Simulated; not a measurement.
# Li6Pr2Hg4, PBE +U: a self-consistent calculation at fixed positions

Program: an electronic-structure code (development build), plane waves with its own PAW datasets. The cell is a known structure type with other elements put in, at an estimated volume. It was generated, and needn't be a real material.

## Input

Lengths are in Å, energies in eV and positions fractional. Keys for the starting density, mixing and convergence are left out.

```yaml
crystal:
  lattice:
    - [2.23024947, 3.86290047, 7.07788525]
    - [-2.23024947, 3.86290047, 0.0]
    - [2.23024947, 3.86290047, -7.07788525]
  atoms:
    - { symbol: Li, position: [0.49065, 0.3334, 0.84265] }
    - { symbol: Li, position: [0.99065, 0.3334, 0.34265] }
    - { symbol: Li, position: [0.00935, 0.6666, 0.65735] }
    - { symbol: Li, position: [0.50935, 0.6666, 0.15735] }
    - { symbol: Li, position: [0.25, 0.0, 0.75] }
    - { symbol: Li, position: [0.75, 0.0, 0.25] }
    - { symbol: Pr, position: [0.0, 0.0, 0.0] }
    - { symbol: Pr, position: [0.5, 0.0, 0.5] }
    - { symbol: Hg, position: [0.29061, 0.3334, 0.04269] }
    - { symbol: Hg, position: [0.79061, 0.3334, 0.54269] }
    - { symbol: Hg, position: [0.20939, 0.6666, 0.45731] }
    - { symbol: Hg, position: [0.70939, 0.6666, 0.95731] }
kpoints:
  mp_grid: { grid: [3, 5, 3], shift: [0.0, 0.5, 0.0] }
magnetization:
  spin_polarized: true
scf:
  occupations: { method: methfessel_paxton, width: 0.0259 }
hamiltonian:
  pseudopotentials: { kind: paw }
  xc: pbe
  hubbard:
    projectors: all-electron-ortho-atomic
    sites: [{ species: Pr, l: f, u_eff: 3.45 }]
basis:
  ecutwfc: 420
```

## Result

- Free energy: -70353.1981 eV per cell, -5862.7665 eV per atom (its zero depends on the PAW datasets)
- Energy extrapolated to zero smearing: -70353.1981 eV per cell
- Valence electrons: 124
- k-points at the start of the run: 23
- Spin: collinear
- Total spin moment of the cell: about 5.3 μB

Electrons near each atom are the smooth valence density's integral over a sphere (radii in Å: Li 1.40, Pr 1.40, Hg 1.40). The spheres may overlap, only waves up to 11 Å⁻¹ are summed, and the values aren't ionic charges. The spin moments are the program's own, from other spheres that don't overlap.

| Atom | Electrons | Spin moment, μB |
|---|---|---|
| Li 1 | 2.83 | 0.01 |
| Li 2 | 2.83 | 0.01 |
| Li 3 | 2.83 | 0.01 |
| Li 4 | 2.83 | 0.01 |
| Li 5 | 2.65 | 0.03 |
| Li 6 | 2.65 | 0.03 |
| Pr 7 | 10.37 | 2.13 |
| Pr 8 | 10.37 | 2.13 |
| Hg 9 | 18.70 | 0.02 |
| Hg 10 | 18.70 | 0.02 |
| Hg 11 | 18.70 | 0.02 |
| Hg 12 | 18.70 | 0.02 |

Long-wave Fourier components of the smooth valence density, as its integral over the cell times exp(-iG·r), in electrons:

| h k l | d, Å | Re | Im |
|---|---|---|---|
| 1 0 -1 | 7.078 | 11.0 | 0.00 |
| 0 1 0 | 3.863 | -14.9 | 0.00 |
| 1 0 1 | 3.863 | -14.8 | 0.00 |
| 1 1 1 | 3.863 | -14.8 | 0.00 |
| 2 0 -2 | 3.539 | -41.1 | 0.00 |
| 1 1 -1 | 3.391 | -30.9 | 0.00 |
| 1 -1 -1 | 3.391 | 52.9 | 0.00 |
| 0 0 2 | 3.391 | 52.9 | 0.00 |
| 2 0 0 | 3.391 | -30.9 | 0.00 |
| 0 1 2 | 3.391 | -30.9 | 0.00 |
| 2 1 0 | 3.391 | 52.8 | 0.00 |
| 1 0 -3 | 2.609 | 41.8 | 0.00 |
| 2 1 -2 | 2.609 | 28.4 | 0.00 |
| 2 -1 -2 | 2.609 | 41.8 | 0.00 |

This state isn't known to be the ground state. An open f shell has many self-consistent states, and a run often ends in a higher one.
